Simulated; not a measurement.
# Cl6Pr2, r2SCAN: a self-consistent calculation at fixed positions

Program: an electronic-structure code (development build), plane waves with its own PAW datasets. The cell is a known structure type with other elements put in, at an estimated volume. It was generated, and needn't be a real material.

## Input

Lengths are in Å, energies in eV and positions fractional. Keys for the starting density, mixing and convergence are left out.

```yaml
crystal:
  lattice:
    - [3.724282, 6.450643, 0.0]
    - [-3.724282, 6.450643, 0.0]
    - [0.0, 0.0, 4.150999]
  atoms:
    - { symbol: Cl, position: [0.2971, 0.0858, 0.25] }
    - { symbol: Cl, position: [0.9142, 0.3829, 0.75] }
    - { symbol: Cl, position: [0.6171, 0.2971, 0.25] }
    - { symbol: Cl, position: [0.7029, 0.9142, 0.75] }
    - { symbol: Cl, position: [0.0858, 0.6171, 0.25] }
    - { symbol: Cl, position: [0.3829, 0.7029, 0.75] }
    - { symbol: Pr, position: [0.6667, 0.6666, 0.25] }
    - { symbol: Pr, position: [0.3334, 0.3333, 0.75] }
kpoints:
  mp_grid: { grid: [3, 3, 4], shift: [0.0, 0.0, 0.0] }
magnetization:
  spin_polarized: false
scf:
  occupations: { method: fermi_dirac }
hamiltonian:
  pseudopotentials: { kind: paw }
  xc: r2scan
basis:
  ecutwfc: 500
```

## Result

- Free energy: -20416.7303 eV per cell, -2552.0913 eV per atom (its zero depends on the PAW datasets)
- Energy extrapolated to zero smearing: -20416.3604 eV per cell
- Valence electrons: 68
- k-points at the start of the run: 19 (the crystal's symmetry wasn't imposed)
- Spin: not polarised

Electrons near each atom are the smooth valence density's integral over a sphere (radii in Å: Cl 1.28, Pr 1.40). The spheres may overlap, only waves up to 11 Å⁻¹ are summed, and the values aren't ionic charges.

| Atom | Electrons |
|---|---|
| Cl 1 | 6.27 |
| Cl 2 | 6.27 |
| Cl 3 | 6.27 |
| Cl 4 | 6.27 |
| Cl 5 | 6.27 |
| Cl 6 | 6.27 |
| Pr 7 | 10.24 |
| Pr 8 | 10.24 |

Long-wave Fourier components of the smooth valence density, as its integral over the cell times exp(-iG·r), in electrons:

| h k l | d, Å | Re | Im |
|---|---|---|---|
| 0 1 0 | 6.451 | -12.4 | 0.00 |
| 1 0 0 | 6.451 | -12.4 | 0.00 |
| 1 1 0 | 6.451 | -12.4 | 0.00 |
| 1 -1 0 | 3.724 | 3.86 | -0.01 |
| 1 2 0 | 3.724 | 3.86 | 0.00 |
| 2 1 0 | 3.724 | 3.86 | 0.00 |
| 0 1 1 | 3.491 | 4.71 | 0.00 |
| 0 1 -1 | 3.491 | -4.71 | 0.00 |
| 1 0 1 | 3.491 | 4.71 | 0.00 |
| 1 0 -1 | 3.491 | -4.71 | 0.00 |
| 1 1 1 | 3.491 | -4.71 | 0.00 |
| 1 1 -1 | 3.491 | 4.71 | 0.00 |
| 0 2 0 | 3.225 | -7.94 | 0.00 |
| 2 0 0 | 3.225 | -7.93 | 0.00 |

This state isn't known to be the ground state.
